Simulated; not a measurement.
# ReLa, r2SCAN with spin-orbit coupling: a self-consistent calculation at fixed positions

Program: an electronic-structure code (development build), plane waves with its own PAW datasets. The cell is a known structure type with other elements put in, then strained and with its atoms displaced. It was generated, and needn't be a real material.

## Input

Lengths are in Å, energies in eV and positions fractional. Keys for the starting density, mixing and convergence are left out.

```yaml
crystal:
  lattice:
    - [3.533237, 0.036671, -0.001451]
    - [0.036671, 3.51721, -0.033299]
    - [-0.001451, -0.033299, 3.59755]
  atoms:
    - { symbol: Re, position: [0.911516, 0.002965, 0.972266] }
    - { symbol: La, position: [0.524617, 0.500698, 0.462434] }
kpoints:
  mp_grid: { grid: [5, 5, 5], shift: [0.0, 0.0, 0.5] }
magnetization:
  noncollinear: true
  spin_orbit: true
scf:
  occupations: { method: gaussian, width: 0.0533 }
hamiltonian:
  pseudopotentials: { kind: paw_fr }
  xc: r2scan
basis:
  ecutwfc: 500
```

## Result

- Free energy: -17104.8814 eV per cell, -8552.4407 eV per atom (its zero depends on the PAW datasets)
- Energy extrapolated to zero smearing: -17104.8797 eV per cell
- Valence electrons: 26
- k-points at the start of the run: 63
- Spin: spinor wavefunctions, with every site's spin moment under 0.01 μB

Electrons near each atom are the smooth valence density's integral over a sphere (radii in Å: Re 1.40, La 1.40). The spheres may overlap, only waves up to 11 Å⁻¹ are summed, and the values aren't ionic charges.

| Atom | Electrons |
|---|---|
| Re 1 | 13.63 |
| La 2 | 8.56 |

Long-wave Fourier components of the smooth valence density, as its integral over the cell times exp(-iG·r), in electrons:

| h k l | d, Å | Re | Im |
|---|---|---|---|
| 0 0 1 | 3.597 | 4.49 | 0.45 |
| 1 0 0 | 3.533 | 3.08 | 5.96 |
| 0 1 0 | 3.516 | 4.48 | -0.16 |
| 0 1 -1 | 2.538 | 9.35 | -1.97 |
| 1 0 -1 | 2.521 | 8.76 | 1.43 |
| 1 0 1 | 2.520 | 7.75 | 4.68 |
| 1 1 0 | 2.518 | 8.51 | 3.01 |
| 0 1 1 | 2.491 | 9.09 | 1.62 |
| 1 -1 0 | 2.467 | 8.05 | 3.15 |
| 1 1 -1 | 2.076 | 3.06 | 2.37 |
| 1 1 1 | 2.050 | 2.06 | 3.00 |
| 1 -1 1 | 2.046 | 1.94 | 3.11 |
| 1 -1 -1 | 2.022 | 2.89 | 2.38 |
| 0 0 2 | 1.798 | 4.00 | 1.56 |

A later search on this cell and these settings reached a lower state, so the state above isn't the ground state.
